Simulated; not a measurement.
# Ba5Cd2Pd4O2, r2SCAN: a self-consistent calculation at fixed positions

Program: an electronic-structure code (development build), plane waves with its own PAW datasets. The cell is a known structure type with other elements put in, at an estimated volume. It was generated, and needn't be a real material.

## Input

Lengths are in Å, energies in eV and positions fractional. Keys for the starting density, mixing and convergence are left out.

```yaml
crystal:
  lattice:
    - [0.0, 4.627445, 0.0]
    - [8.097724, -2.313723, 0.0]
    - [-0.324097, 2.313723, -8.466199]
  atoms:
    - { symbol: Ba, position: [0.02659, 0.3501, 0.29692] }
    - { symbol: Ba, position: [0.97341, 0.6499, 0.70308] }
    - { symbol: Ba, position: [0.2997, 0.94944, 0.35004] }
    - { symbol: Ba, position: [0.7003, 0.05056, 0.64996] }
    - { symbol: Ba, position: [0.0, 0.0, 0.0] }
    - { symbol: Cd, position: [0.26114, 0.39981, 0.87753] }
    - { symbol: Cd, position: [0.73886, 0.60019, 0.12247] }
    - { symbol: Pd, position: [0.36548, 0.72058, 0.98962] }
    - { symbol: Pd, position: [0.63452, 0.27942, 0.01038] }
    - { symbol: Pd, position: [0.39272, 0.35212, 0.56668] }
    - { symbol: Pd, position: [0.60728, 0.64788, 0.43332] }
    - { symbol: O, position: [0.1297, 0.9462, 0.6868] }
    - { symbol: O, position: [0.8703, 0.0538, 0.3132] }
kpoints:
  mp_grid: { grid: [4, 3, 2], shift: [0.5, 0.0, 0.5] }
magnetization:
  spin_polarized: false
scf:
  occupations: { method: fermi_dirac, width: 0.0215 }
  lower_state_search: "off"
hamiltonian:
  pseudopotentials: { kind: paw }
  xc: r2scan
basis:
  ecutwfc: 500
```

## Result

- Free energy: -75447.6932 eV per cell, -5803.6687 eV per atom (its zero depends on the PAW datasets)
- Energy extrapolated to zero smearing: -75447.6886 eV per cell
- Valence electrons: 174
- k-points at the start of the run: 12
- Spin: not polarised

Electrons near each atom are the smooth valence density's integral over a sphere (radii in Å: Ba 1.40, Cd 1.40, Pd 1.40, O 0.95). The spheres may overlap, only waves up to 11 Å⁻¹ are summed, and the values aren't ionic charges.

| Atom | Electrons |
|---|---|
| Ba 1 | 7.44 |
| Ba 2 | 7.44 |
| Ba 3 | 7.45 |
| Ba 4 | 7.45 |
| Ba 5 | 7.44 |
| Cd 6 | 18.86 |
| Cd 7 | 18.86 |
| Pd 8 | 17.32 |
| Pd 9 | 17.32 |
| Pd 10 | 17.31 |
| Pd 11 | 17.31 |
| O 12 | 5.69 |
| O 13 | 5.69 |

Long-wave Fourier components of the smooth valence density, as its integral over the cell times exp(-iG·r), in electrons:

| h k l | d, Å | Re | Im |
|---|---|---|---|
| 0 0 1 | 8.466 | 19.0 | 0.00 |
| 0 1 0 | 8.092 | -31.4 | 0.00 |
| 0 1 -1 | 5.965 | -23.6 | 0.00 |
| 0 1 1 | 5.741 | 0.44 | 0.00 |
| 1 -1 1 | 4.314 | -23.6 | 0.00 |
| 1 0 0 | 4.314 | -23.6 | 0.00 |
| 1 0 1 | 4.292 | 29.6 | 0.00 |
| 1 -1 0 | 4.292 | 29.6 | 0.00 |
| 0 0 2 | 4.233 | 34.2 | 0.00 |
| 0 2 0 | 4.046 | -5.90 | 0.00 |
| 0 1 -2 | 3.811 | -19.0 | 0.00 |
| 0 2 -1 | 3.706 | 9.24 | 0.00 |
| 0 1 2 | 3.693 | -14.5 | 0.00 |
| 0 2 1 | 3.597 | -36.1 | 0.00 |

This state isn't known to be the ground state.
